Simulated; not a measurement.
# Ba6N4Ge4, a composed functional: a self-consistent calculation at fixed positions

Program: an electronic-structure code (development build), plane waves with its own PAW datasets. The cell is strained, with displaced atoms. It was generated, and needn't be a real material.

## Input

Lengths are in Å, energies in eV and positions fractional. Keys for the starting density, mixing and convergence are left out.

```yaml
crystal:
  lattice:
    - [9.741572, 0.062987, -0.003766]
    - [0.026496, 4.069105, 0.032446]
    - [-4.104381, 0.047969, 9.326848]
  atoms:
    - { symbol: Ba, position: [0.024891, 0.260623, 0.166439] }
    - { symbol: Ba, position: [0.962984, 0.723651, 0.827975] }
    - { symbol: "N", position: [0.07511, 0.266475, 0.690767] }
    - { symbol: "N", position: [0.925015, 0.740473, 0.323232] }
    - { symbol: "N", position: [0.181816, 0.253297, 0.003087] }
    - { symbol: "N", position: [0.806799, 0.744173, 0.997151] }
    - { symbol: Ge, position: [0.243104, 0.237488, 0.854472] }
    - { symbol: Ge, position: [0.750855, 0.757457, 0.144826] }
    - { symbol: Ge, position: [0.423378, 0.234333, 0.446084] }
    - { symbol: Ge, position: [0.578965, 0.73812, 0.55731] }
    - { symbol: Ba, position: [0.611023, 0.23459, 0.861326] }
    - { symbol: Ba, position: [0.377668, 0.747762, 0.141504] }
    - { symbol: Ba, position: [0.820707, 0.28503, 0.44917] }
    - { symbol: Ba, position: [0.198807, 0.756389, 0.562267] }
kpoints:
  mp_grid: { grid: [2, 5, 2], shift: [0.0, 0.0, 0.0] }
magnetization:
  spin_polarized: false
scf:
  occupations: { method: methfessel_paxton, width: 0.1142 }
  lower_state_search: "off"
hamiltonian:
  pseudopotentials: { kind: paw }
  xc: { exchange: r2scan, correlation: pbesol }
basis:
  ecutwfc: 500
```

## Result

- Free energy: -54635.1919 eV per cell, -3902.5137 eV per atom (its zero depends on the PAW datasets)
- Energy extrapolated to zero smearing: -54635.1933 eV per cell
- Valence electrons: 136
- k-points at the start of the run: 12
- Spin: not polarised

Electrons near each atom are the smooth valence density's integral over a sphere (radii in Å: Ba 1.40, N 1.02, Ge 1.40). The spheres may overlap, only waves up to 11 Å⁻¹ are summed, and the values aren't ionic charges.

| Atom | Electrons |
|---|---|
| Ba 1 | 7.41 |
| Ba 2 | 7.41 |
| N 3 | 4.88 |
| N 4 | 4.78 |
| N 5 | 4.88 |
| N 6 | 4.92 |
| Ge 7 | 13.70 |
| Ge 8 | 13.57 |
| Ge 9 | 12.92 |
| Ge 10 | 12.92 |
| Ba 11 | 7.40 |
| Ba 12 | 7.39 |
| Ba 13 | 7.40 |
| Ba 14 | 7.36 |

Long-wave Fourier components of the smooth valence density, as its integral over the cell times exp(-iG·r), in electrons:

| h k l | d, Å | Re | Im |
|---|---|---|---|
| 0 0 1 | 9.324 | 0.22 | 1.09 |
| 1 0 0 | 8.914 | 0.05 | 0.13 |
| 1 0 -1 | 8.338 | 2.32 | 0.08 |
| 1 0 1 | 5.440 | 30.5 | 0.09 |
| 1 0 -2 | 5.052 | -28.5 | -0.10 |
| 2 0 -1 | 4.854 | -43.5 | -1.94 |
| 0 0 2 | 4.662 | 15.8 | -0.72 |
| 2 0 0 | 4.457 | -7.33 | 0.42 |
| 2 0 -2 | 4.169 | 9.03 | -0.93 |
| 0 1 0 | 4.069 | -1.02 | 0.11 |
| 0 1 1 | 3.751 | 13.6 | -0.60 |
| 1 1 0 | 3.727 | -32.7 | -3.18 |
| 0 1 -1 | 3.707 | -11.2 | -0.24 |
| 1 -1 0 | 3.676 | 27.3 | -1.09 |

This state isn't known to be the ground state.
